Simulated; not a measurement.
# NaO2Cu, PBE0: a self-consistent calculation at fixed positions

Program: an electronic-structure code (development build), plane waves with its own PAW datasets. The cell matches entry 1529687 of the Crystallography Open Database, at 0.968 times its volume per atom.

## Input

Lengths are in Å, energies in eV and positions fractional. Keys for the starting density, mixing and convergence are left out.

```yaml
crystal:
  lattice:
    - [3.1410094, 1.35873681, 0.0]
    - [3.1410094, -1.35873681, 0.0]
    - [3.0878152, 0.0, -5.18665161]
  atoms:
    - { symbol: Na, position: [0.5, 0.5, 0.5], spin: 0.0 }
    - { symbol: O, position: [0.3334, 0.3334, 0.2227], spin: 0.0 }
    - { symbol: O, position: [0.6666, 0.6666, 0.7773], spin: 0.0 }
    - { symbol: Cu, position: [0.0, 0.0, 0.0], spin: 1.0 }
kpoints:
  mp_grid: { grid: [5, 5, 2], shift: [0, 0, 0] }
magnetization:
  spin_polarized: true
scf:
  occupations: { method: fermi_dirac }
hamiltonian:
  pseudopotentials: { kind: paw }
  xc: pbe0
basis:
  ecutwfc: 420
```

## Result

The hybrid ran on the mesh above. Its free energy and density were then corrected to a 7×7×4 mesh, by adding the change that a PBE run showed between the two meshes.

- Free energy: -9244.2904 eV per cell, -2311.0726 eV per atom (its zero depends on the PAW datasets)
- Valence electrons: 40
- k-points at the start of the run: 18
- Spin: collinear, with every site's spin moment under 0.01 μB

Electrons near each atom are the smooth valence density's integral over a sphere (radii in Å: Na 1.40, O 0.95, Cu 1.40). The spheres may overlap, only waves up to 11 Å⁻¹ are summed, and the values aren't ionic charges.

| Atom | Electrons |
|---|---|
| Na 1 | 8.50 |
| O 2 | 5.71 |
| O 3 | 5.71 |
| Cu 4 | 19.96 |

Long-wave Fourier components of the smooth valence density, as its integral over the cell times exp(-iG·r), in electrons:

| h k l | d, Å | Re | Im |
|---|---|---|---|
| 0 0 1 | 5.187 | 11.0 | 0.00 |
| 1 1 1 | 3.141 | 14.9 | 0.00 |
| 1 1 0 | 2.699 | 15.8 | 0.00 |
| 1 1 2 | 2.675 | 26.1 | 0.00 |
| 0 0 2 | 2.593 | 12.0 | 0.00 |
| 0 1 0 | 2.427 | 3.06 | 0.00 |
| 1 0 0 | 2.427 | 3.06 | 0.00 |
| 0 1 1 | 2.423 | 11.8 | 0.00 |
| 1 0 1 | 2.423 | 11.8 | 0.00 |
| 0 1 -1 | 2.027 | 21.7 | 0.00 |
| 1 0 -1 | 2.027 | 21.7 | 0.00 |
| 0 1 2 | 2.019 | 7.19 | 0.00 |
| 1 0 2 | 2.019 | 7.19 | 0.00 |
| 1 1 -1 | 2.010 | 0.38 | 0.00 |

This state isn't known to be the ground state.
